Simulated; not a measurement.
# TlSe2C, r2SCAN: a self-consistent calculation at fixed positions

Program: an electronic-structure code (development build), plane waves with its own PAW datasets. The cell is a known structure type with other elements put in, at an estimated volume. It was generated, and needn't be a real material.

## Input

Lengths are in Å, energies in eV and positions fractional. Keys for the starting density, mixing and convergence are left out.

```yaml
crystal:
  lattice:
    - [3.602487, 0.0, 0.0]
    - [-1.801243, 3.119847, 0.0]
    - [-1.801243, 1.039946, 7.439848]
  atoms:
    - { symbol: Tl, position: [0.1667, 0.8333, 0.5001] }
    - { symbol: Se, position: [0.39, 0.61, 0.17] }
    - { symbol: C, position: [0.0, 0.0, 0.0] }
    - { symbol: Se, position: [0.61, 0.39, 0.83] }
kpoints:
  mp_grid: { grid: [6, 6, 3], shift: [0.0, 0.0, 0.0] }
magnetization:
  spin_polarized: false
scf:
  occupations: { method: fermi_dirac }
  lower_state_search: "off"
hamiltonian:
  pseudopotentials: { kind: paw }
  xc: r2scan
basis:
  ecutwfc: 500
```

## Result

- Free energy: -22661.8713 eV per cell, -5665.4678 eV per atom (its zero depends on the PAW datasets)
- Energy extrapolated to zero smearing: -22661.8148 eV per cell
- Valence electrons: 49
- k-points at the start of the run: 34
- Spin: not polarised

Electrons near each atom are the smooth valence density's integral over a sphere (radii in Å: Tl 1.40, Se 1.40, C 1.06). The spheres may overlap, only waves up to 11 Å⁻¹ are summed, and the values aren't ionic charges.

| Atom | Electrons |
|---|---|
| Tl 1 | 11.22 |
| Se 2 | 14.86 |
| C 3 | 3.17 |
| Se 4 | 14.86 |

Long-wave Fourier components of the smooth valence density, as its integral over the cell times exp(-iG·r), in electrons:

| h k l | d, Å | Re | Im |
|---|---|---|---|
| 0 0 1 | 7.440 | 6.46 | 0.01 |
| 0 0 2 | 3.720 | -2.17 | -0.01 |
| 0 1 0 | 3.090 | -11.2 | 6.19 |
| 1 0 0 | 3.090 | -11.2 | -6.19 |
| 1 -1 -1 | 3.090 | -11.2 | 6.19 |
| 1 -1 0 | 3.005 | 2.84 | -6.02 |
| 0 1 1 | 3.005 | 2.84 | -6.02 |
| 1 0 -1 | 3.005 | 2.84 | 6.02 |
| 0 1 -1 | 2.723 | -20.0 | -5.39 |
| 1 -1 -2 | 2.723 | -20.0 | -5.39 |
| 1 0 1 | 2.723 | -20.0 | 5.39 |
| 0 1 2 | 2.557 | 23.0 | 4.97 |
| 1 -1 1 | 2.557 | 23.0 | 4.97 |
| 1 0 -2 | 2.557 | 23.0 | -4.97 |

This state isn't known to be the ground state.
